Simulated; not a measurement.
# Ge2S2Tl, a composed functional: a self-consistent calculation at fixed positions

Program: an electronic-structure code (development build), plane waves with its own PAW datasets. The cell is a known structure type with other elements put in, then strained and with its atoms displaced. It was generated, and needn't be a real material.

## Input

Lengths are in Å, energies in eV and positions fractional. Keys for the starting density, mixing and convergence are left out.

```yaml
crystal:
  lattice:
    - [-0.005042, 3.86813, 0.013618]
    - [3.878995, -0.005042, -0.004045]
    - [1.943787, 1.908614, -6.507791]
  atoms:
    - { symbol: Ge, position: [0.748218, 0.250522, 0.497511] }
    - { symbol: Ge, position: [0.243923, 0.749183, 0.504423] }
    - { symbol: S, position: [0.365607, 0.35582, 0.278035] }
    - { symbol: S, position: [0.642285, 0.638338, 0.722861] }
    - { symbol: Tl, position: [0.999127, 0.018956, 0.996618] }
kpoints:
  mp_grid: { grid: [5, 5, 3], shift: [0.5, 0.0, 0.5] }
magnetization:
  spin_polarized: false
scf:
  occupations: { method: fermi_dirac, width: 0.0196 }
  lower_state_search: "off"
hamiltonian:
  pseudopotentials: { kind: paw }
  xc: { exchange: rpw86, correlation: pbe }
basis:
  ecutwfc: 420
```

## Result

- Free energy: -22008.7886 eV per cell, -4401.7577 eV per atom (its zero depends on the PAW datasets)
- Energy extrapolated to zero smearing: -22008.7879 eV per cell
- Valence electrons: 53
- k-points at the start of the run: 38
- Spin: not polarised

Electrons near each atom are the smooth valence density's integral over a sphere (radii in Å: Ge 1.40, S 1.32, Tl 1.40). The spheres may overlap, only waves up to 11 Å⁻¹ are summed, and the values aren't ionic charges.

| Atom | Electrons |
|---|---|
| Ge 1 | 13.20 |
| Ge 2 | 13.20 |
| S 3 | 5.49 |
| S 4 | 5.50 |
| Tl 5 | 11.25 |

Long-wave Fourier components of the smooth valence density, as its integral over the cell times exp(-iG·r), in electrons:

| h k l | d, Å | Re | Im |
|---|---|---|---|
| 0 0 1 | 6.512 | -15.9 | 0.39 |
| 0 1 1 | 3.720 | 3.38 | -0.88 |
| 0 1 0 | 3.716 | 3.80 | -1.07 |
| 1 0 0 | 3.715 | 4.12 | 0.16 |
| 1 0 1 | 3.701 | 4.02 | 0.35 |
| 0 0 2 | 3.256 | 22.0 | 0.10 |
| 1 0 -1 | 2.898 | 10.3 | -0.22 |
| 0 1 2 | 2.896 | 11.6 | -0.46 |
| 0 1 -1 | 2.890 | 11.4 | -0.82 |
| 1 0 2 | 2.878 | 10.3 | 0.18 |
| 1 -1 0 | 2.743 | -7.66 | 0.14 |
| 1 1 1 | 2.735 | -7.65 | -0.97 |
| 1 -1 -1 | 2.533 | 22.4 | 1.11 |
| 1 1 0 | 2.525 | 22.2 | -0.19 |

This state isn't known to be the ground state.
